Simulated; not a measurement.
# Na6Ga4, HSE06: a self-consistent calculation at fixed positions

Program: an electronic-structure code (development build), plane waves with its own PAW datasets. The cell is a known structure type with other elements put in, at an estimated volume. It was generated, and needn't be a real material.

## Input

Lengths are in Å, energies in eV and positions fractional. Keys for the starting density, mixing and convergence are left out.

```yaml
crystal:
  lattice:
    - [0.0, 0.0, 4.588761]
    - [0.0, -6.288922, 2.294381]
    - [7.668061, 0.0, -2.294381]
  atoms:
    - { symbol: Na, position: [0.8107, 0.0, 0.0] }
    - { symbol: Na, position: [0.5607, 0.5, 0.5] }
    - { symbol: Na, position: [0.9391, 0.5332, 0.165] }
    - { symbol: Na, position: [0.3073, 0.4668, 0.835] }
    - { symbol: Na, position: [0.5241, 0.0332, 0.335] }
    - { symbol: Na, position: [0.2223, 0.9668, 0.665] }
    - { symbol: Ga, position: [0.5871, 0.7342, 0.9084] }
    - { symbol: Ga, position: [0.4129, 0.2658, 0.0916] }
    - { symbol: Ga, position: [0.4287, 0.2342, 0.5916] }
    - { symbol: Ga, position: [0.0713, 0.7658, 0.4084] }
kpoints:
  mp_grid: { grid: [3, 2, 1], shift: [0, 0, 0] }
magnetization:
  spin_polarized: false
scf:
  occupations: { method: fermi_dirac, width: 0.0403 }
hamiltonian:
  pseudopotentials: { kind: paw }
  xc: hse06
basis:
  ecutwfc: 420
```

## Result

The hybrid ran on the mesh above. Its free energy and density were then corrected to a 4×3×3 mesh, by adding the change that a PBE run showed between the two meshes.

- Free energy: -24043.0788 eV per cell, -2404.3079 eV per atom (its zero depends on the PAW datasets)
- Valence electrons: 106
- k-points at the start of the run: 4
- Spin: not polarised

Electrons near each atom are the smooth valence density's integral over a sphere (radii in Å: Na 1.40, Ga 1.40). The spheres may overlap, only waves up to 11 Å⁻¹ are summed, and the values aren't ionic charges.

| Atom | Electrons |
|---|---|
| Na 1 | 8.61 |
| Na 2 | 8.61 |
| Na 3 | 8.63 |
| Na 4 | 8.63 |
| Na 5 | 8.63 |
| Na 6 | 8.63 |
| Ga 7 | 11.88 |
| Ga 8 | 11.87 |
| Ga 9 | 11.88 |
| Ga 10 | 11.87 |

Long-wave Fourier components of the smooth valence density, as its integral over the cell times exp(-iG·r), in electrons:

| h k l | d, Å | Re | Im |
|---|---|---|---|
| 0 1 -1 | 4.863 | -3.65 | 0.00 |
| 0 1 1 | 4.863 | -3.66 | 0.00 |
| 1 1 0 | 4.150 | -9.85 | 23.9 |
| 1 1 -1 | 4.150 | -23.9 | -9.85 |
| 1 0 0 | 4.150 | -23.9 | -9.86 |
| 1 0 -1 | 4.150 | -9.86 | 23.9 |
| 0 0 2 | 3.834 | 17.2 | 0.00 |
| 1 0 1 | 3.296 | 9.25 | 1.68 |
| 1 0 -2 | 3.296 | -1.67 | 9.25 |
| 1 1 1 | 3.296 | -1.68 | 9.24 |
| 1 1 -2 | 3.296 | 9.24 | 1.67 |
| 0 1 2 | 3.274 | -29.4 | -0.01 |
| 0 1 -2 | 3.274 | 29.4 | -0.01 |
| 0 2 0 | 3.144 | 1.73 | 0.00 |

This state isn't known to be the ground state.
